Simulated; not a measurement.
# PdLi2O2, a composed functional: a self-consistent calculation at fixed positions

Program: an electronic-structure code (development build), plane waves with its own PAW datasets. The cell is strained, with displaced atoms. It was generated, and needn't be a real material.

## Input

Lengths are in Å, energies in eV and positions fractional. Keys for the starting density, mixing and convergence are left out.

```yaml
crystal:
  lattice:
    - [0.01715, 2.947894, -0.000805]
    - [3.717069, 0.02156, -0.020409]
    - [1.892632, 1.485993, -4.657995]
  atoms:
    - { symbol: Pd, position: [0.001473, 0.984154, 0.01957], spin: 1.0 }
    - { symbol: Li, position: [0.247272, 0.255117, 0.476261] }
    - { symbol: Li, position: [0.699708, 0.743435, 0.515829] }
    - { symbol: O, position: [0.678162, 0.133709, 0.723735] }
    - { symbol: O, position: [0.332949, 0.874853, 0.277291] }
kpoints:
  mp_grid: { grid: [4, 3, 2], shift: [0, 0, 0] }
magnetization:
  spin_polarized: true
scf:
  occupations: { method: fermi_dirac }
hamiltonian:
  pseudopotentials: { kind: paw }
  xc:
    exchange: hjs_pbesol
    correlation: pbesol
    exx: { coeff: 0.335, omega: 0.153 }
basis:
  ecutwfc: 420
```

## Result

The hybrid ran on the mesh above. Its free energy and density were then corrected to a 6×5×4 mesh, by adding the change that a PBEsol run showed between the two meshes.

- Free energy: -8469.7128 eV per cell, -1693.9426 eV per atom (its zero depends on the PAW datasets)
- Valence electrons: 36
- k-points at the start of the run: 14
- Spin: collinear, with every site's spin moment under 0.01 μB

Electrons near each atom are the smooth valence density's integral over a sphere (radii in Å: Pd 1.40, Li 1.40, O 0.95). The spheres may overlap, only waves up to 11 Å⁻¹ are summed, and the values aren't ionic charges.

| Atom | Electrons |
|---|---|
| Pd 1 | 18.07 |
| Li 2 | 4.06 |
| Li 3 | 4.08 |
| O 4 | 5.78 |
| O 5 | 5.89 |

Long-wave Fourier components of the smooth valence density, as the integral over the cell of the density times exp(-iG·r), in electrons:

| h k l | d, Å | Re | Im |
|---|---|---|---|
| 0 0 1 | 4.647 | 8.20 | -1.89 |
| 0 1 1 | 3.464 | 18.2 | -0.48 |
| 0 1 0 | 3.438 | 19.1 | 1.07 |
| 1 0 1 | 2.810 | 4.16 | -1.17 |
| 1 0 0 | 2.809 | 6.53 | -0.03 |
| 0 1 2 | 2.393 | 3.15 | -1.11 |
| 0 1 -1 | 2.367 | 3.20 | 2.18 |
| 0 0 2 | 2.324 | 5.22 | -2.05 |
| 1 1 1 | 2.323 | 5.08 | 0.83 |
| 1 -1 0 | 2.297 | 5.15 | -0.40 |
| 1 0 2 | 2.136 | 13.3 | -2.26 |
| 1 0 -1 | 2.135 | 15.4 | 0.86 |
| 1 1 2 | 2.084 | 4.95 | -1.90 |
| 1 1 0 | 2.072 | 6.90 | 0.05 |

This state isn't known to be the ground state.
